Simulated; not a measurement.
# P2K4Be, PBE: a self-consistent calculation at fixed positions

Program: an electronic-structure code (development build), plane waves with its own PAW datasets. The cell is strained, with displaced atoms. It was generated, and needn't be a real material.

## Input

Lengths are in Å, energies in eV and positions fractional. Keys for the starting density, mixing and convergence are left out.

```yaml
crystal:
  lattice:
    - [5.507065, -0.001742, 0.004442]
    - [-2.755042, 4.772329, -0.006544]
    - [0.007665, -3.188452, 8.273271]
  atoms:
    - { symbol: P, position: [0.059476, 0.155119, 0.243476] }
    - { symbol: P, position: [0.945551, 0.854191, 0.745708] }
    - { symbol: K, position: [0.38455, 0.765896, 0.143797] }
    - { symbol: K, position: [0.648733, 0.271328, 0.873121] }
    - { symbol: K, position: [0.191592, 0.451096, 0.634589] }
    - { symbol: K, position: [0.795004, 0.589398, 0.362763] }
    - { symbol: Be, position: [0.006797, 0.017039, 0.016615] }
kpoints:
  mp_grid: { grid: [4, 4, 2], shift: [0.5, 0.0, 0.0] }
magnetization:
  spin_polarized: false
scf:
  occupations: { method: fermi_dirac }
  lower_state_search: "off"
hamiltonian:
  pseudopotentials: { kind: paw }
  xc: pbe
basis:
  ecutwfc: 420
```

## Result

- Free energy: -7757.5424 eV per cell, -1108.2203 eV per atom (its zero depends on the PAW datasets)
- Energy extrapolated to zero smearing: -7757.5421 eV per cell
- Valence electrons: 48
- k-points at the start of the run: 16
- Spin: not polarised

Electrons near each atom are the smooth valence density's integral over a sphere (radii in Å: P 1.39, K 1.40, Be 1.31). The spheres may overlap, only waves up to 11 Å⁻¹ are summed, and the values aren't ionic charges.

| Atom | Electrons |
|---|---|
| P 1 | 4.56 |
| P 2 | 4.35 |
| K 3 | 7.86 |
| K 4 | 7.85 |
| K 5 | 7.86 |
| K 6 | 7.86 |
| Be 7 | 2.08 |

Long-wave Fourier components of the smooth valence density, as its integral over the cell times exp(-iG·r), in electrons:

| h k l | d, Å | Re | Im |
|---|---|---|---|
| 0 0 1 | 8.270 | 1.80 | -0.75 |
| 0 1 -1 | 4.687 | 0.55 | -0.21 |
| 1 -1 0 | 4.683 | -1.11 | 0.29 |
| 1 0 0 | 4.683 | 3.22 | 0.96 |
| 1 -1 1 | 4.457 | -5.22 | -1.81 |
| 0 1 0 | 4.451 | -6.97 | 1.27 |
| 1 0 -1 | 4.450 | -7.19 | -0.50 |
| 0 0 2 | 4.135 | -8.90 | -0.56 |
| 0 1 -2 | 3.785 | -7.82 | -0.37 |
| 1 0 1 | 3.781 | -6.86 | 1.99 |
| 1 -1 -1 | 3.778 | -6.15 | 0.77 |
| 1 -1 2 | 3.443 | 16.3 | 0.73 |
| 1 0 -2 | 3.437 | 15.7 | 0.81 |
| 0 1 1 | 3.436 | 15.4 | -2.85 |

This state isn't known to be the ground state.
